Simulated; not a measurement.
# FeSbSr2O6, PBE +U: a self-consistent calculation at fixed positions

Program: an electronic-structure code (development build), plane waves with its own PAW datasets. The cell is a known structure type with other elements put in, at an estimated volume. It was generated, and needn't be a real material.

## Input

Lengths are in Å, energies in eV and positions fractional. Keys for the starting density, mixing and convergence are left out.

```yaml
crystal:
  lattice:
    - [0.0, 4.02255692, 4.02255692]
    - [4.02255692, 0.0, 4.02255692]
    - [4.02255692, 4.02255692, 0.0]
  atoms:
    - { symbol: Fe, position: [0.0, 0.0, 0.0], spin: 5.0 }
    - { symbol: Sb, position: [0.5, 0.5, 0.5] }
    - { symbol: Sr, position: [0.25, 0.25, 0.25] }
    - { symbol: Sr, position: [0.75, 0.75, 0.75] }
    - { symbol: O, position: [0.746112117, 0.253887883, 0.253887883] }
    - { symbol: O, position: [0.253887883, 0.746112117, 0.746112117] }
    - { symbol: O, position: [0.253887883, 0.746112117, 0.253887883] }
    - { symbol: O, position: [0.746112117, 0.253887883, 0.746112117] }
    - { symbol: O, position: [0.253887883, 0.253887883, 0.746112117] }
    - { symbol: O, position: [0.746112117, 0.746112117, 0.253887883] }
kpoints:
  mp_grid: { grid: [4, 4, 4], shift: [0.0, 0.0, 0.0] }
magnetization:
  spin_polarized: true
scf:
  occupations: { method: gaussian, width: 0.0123 }
hamiltonian:
  pseudopotentials: { kind: paw }
  xc: pbe
  hubbard:
    projectors: all-electron-ortho-atomic
    sites: [{ species: Fe, l: d, u_eff: 4.43 }]
basis:
  ecutwfc: 420
```

## Result

- Free energy: -21461.7665 eV per cell, -2146.1766 eV per atom (its zero depends on the PAW datasets)
- Energy extrapolated to zero smearing: -21461.7665 eV per cell
- Valence electrons: 87
- k-points at the start of the run: 8
- Spin: collinear
- Total spin moment of the cell: about 5.0 μB

Electrons near each atom are the smooth valence density's integral over a sphere (radii in Å: Fe 1.40, Sb 1.40, Sr 1.40, O 0.95). The spheres may overlap, only waves up to 11 Å⁻¹ are summed, and the values aren't ionic charges. The spin moments are the program's own, from other spheres that don't overlap.

| Atom | Electrons | Spin moment, μB |
|---|---|---|
| Fe 1 | 15.52 | 3.98 |
| Sb 2 | 14.03 | 0.02 |
| Sr 3 | 8.00 | 0.00 |
| Sr 4 | 8.00 | 0.00 |
| O 5 | 5.74 | 0.10 |
| O 6 | 5.74 | 0.10 |
| O 7 | 5.74 | 0.10 |
| O 8 | 5.74 | 0.10 |
| O 9 | 5.74 | 0.10 |
| O 10 | 5.74 | 0.10 |

Eigenvalues of the Hubbard occupation matrices (spin up; spin down):

- Fe 1 3d: 0.99 0.99 1.00 1.00 1.00; 0.12 0.12 0.12 0.24 0.24

Long-wave Fourier components of the smooth valence density, as its integral over the cell times exp(-iG·r), in electrons:

| h k l | d, Å | Re | Im |
|---|---|---|---|
| 0 0 1 | 4.645 | 1.14 | 0.00 |
| 0 1 0 | 4.645 | 1.14 | 0.00 |
| 1 0 0 | 4.645 | 1.14 | 0.00 |
| 1 1 1 | 4.645 | 1.14 | 0.00 |
| 0 1 1 | 4.023 | 21.3 | 0.00 |
| 1 0 1 | 4.023 | 21.3 | 0.00 |
| 1 1 0 | 4.023 | 21.3 | 0.00 |
| 0 1 -1 | 2.844 | 19.0 | 0.00 |
| 1 0 -1 | 2.844 | 19.0 | 0.00 |
| 1 1 2 | 2.844 | 19.0 | 0.00 |
| 1 2 1 | 2.844 | 19.0 | 0.00 |
| 1 -1 0 | 2.844 | 19.0 | 0.00 |
| 2 1 1 | 2.844 | 19.0 | 0.00 |
| 0 1 2 | 2.426 | 2.64 | 0.00 |

This state isn't known to be the ground state.
